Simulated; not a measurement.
# H8Na2Ga2, r2SCAN: a self-consistent calculation at fixed positions

Program: an electronic-structure code (development build), plane waves with its own PAW datasets. The cell is strained, with displaced atoms. It was generated, and needn't be a real material.

## Input

Lengths are in Å, energies in eV and positions fractional. Keys for the starting density, mixing and convergence are left out.

```yaml
crystal:
  lattice:
    - [3.354216, 3.16947, 0.107877]
    - [3.42308, -3.244375, 0.041853]
    - [-0.150193, -0.072038, -7.078225]
  atoms:
    - { symbol: H, position: [0.207219, 0.206526, 0.751961] }
    - { symbol: H, position: [0.803691, 0.813639, 0.26521] }
    - { symbol: H, position: [0.208947, 0.177266, 0.25949] }
    - { symbol: H, position: [0.823242, 0.831302, 0.744604] }
    - { symbol: H, position: [0.693663, 0.287812, 0.582431] }
    - { symbol: H, position: [0.284656, 0.690179, 0.066272] }
    - { symbol: H, position: [0.310833, 0.677706, 0.417751] }
    - { symbol: H, position: [0.692021, 0.285573, 0.923899] }
    - { symbol: Na, position: [0.357796, 0.647017, 0.767876] }
    - { symbol: Na, position: [0.666574, 0.361805, 0.244449] }
    - { symbol: Ga, position: [0.835673, 0.158721, 0.759878] }
    - { symbol: Ga, position: [0.158877, 0.837333, 0.232914] }
kpoints:
  mp_grid: { grid: [4, 4, 3], shift: [0.5, 0.5, 0.5] }
magnetization:
  spin_polarized: false
scf:
  occupations: { method: fermi_dirac }
  lower_state_search: "off"
hamiltonian:
  pseudopotentials: { kind: paw }
  xc: r2scan
basis:
  ecutwfc: 500
```

## Result

- Free energy: -10686.7644 eV per cell, -890.5637 eV per atom (its zero depends on the PAW datasets)
- Energy extrapolated to zero smearing: -10686.7644 eV per cell
- Valence electrons: 52
- k-points at the start of the run: 24
- Spin: not polarised

Electrons near each atom are the smooth valence density's integral over a sphere (radii in Å: H 0.66, Na 1.40, Ga 1.40). The spheres may overlap, only waves up to 11 Å⁻¹ are summed, and the values aren't ionic charges.

| Atom | Electrons |
|---|---|
| H 1 | 0.65 |
| H 2 | 0.66 |
| H 3 | 0.67 |
| H 4 | 0.71 |
| H 5 | 0.72 |
| H 6 | 0.74 |
| H 7 | 0.68 |
| H 8 | 0.75 |
| Na 9 | 8.21 |
| Na 10 | 8.21 |
| Ga 11 | 12.69 |
| Ga 12 | 12.53 |

Long-wave Fourier components of the smooth valence density, as the integral over the cell of the density times exp(-iG·r), in electrons:

| h k l | d, Å | Re | Im |
|---|---|---|---|
| 0 0 1 | 7.072 | 3.07 | 0.07 |
| 0 1 0 | 4.709 | 2.40 | 0.22 |
| 1 0 0 | 4.604 | 2.91 | 0.72 |
| 0 1 -1 | 3.946 | -7.43 | 0.19 |
| 1 0 -1 | 3.940 | 7.29 | 0.18 |
| 0 1 1 | 3.893 | 7.86 | 1.46 |
| 1 0 1 | 3.782 | -6.46 | -1.99 |
| 0 0 2 | 3.536 | -34.6 | 0.50 |
| 1 1 0 | 3.386 | 33.8 | -0.22 |
| 1 -1 0 | 3.206 | -11.5 | 0.24 |
| 1 1 -1 | 3.107 | 4.01 | -0.18 |
| 1 1 1 | 3.003 | 1.31 | 0.20 |
| 1 -1 -1 | 2.943 | 26.8 | -0.43 |
| 1 -1 1 | 2.897 | -28.9 | 0.50 |

This state isn't known to be the ground state.
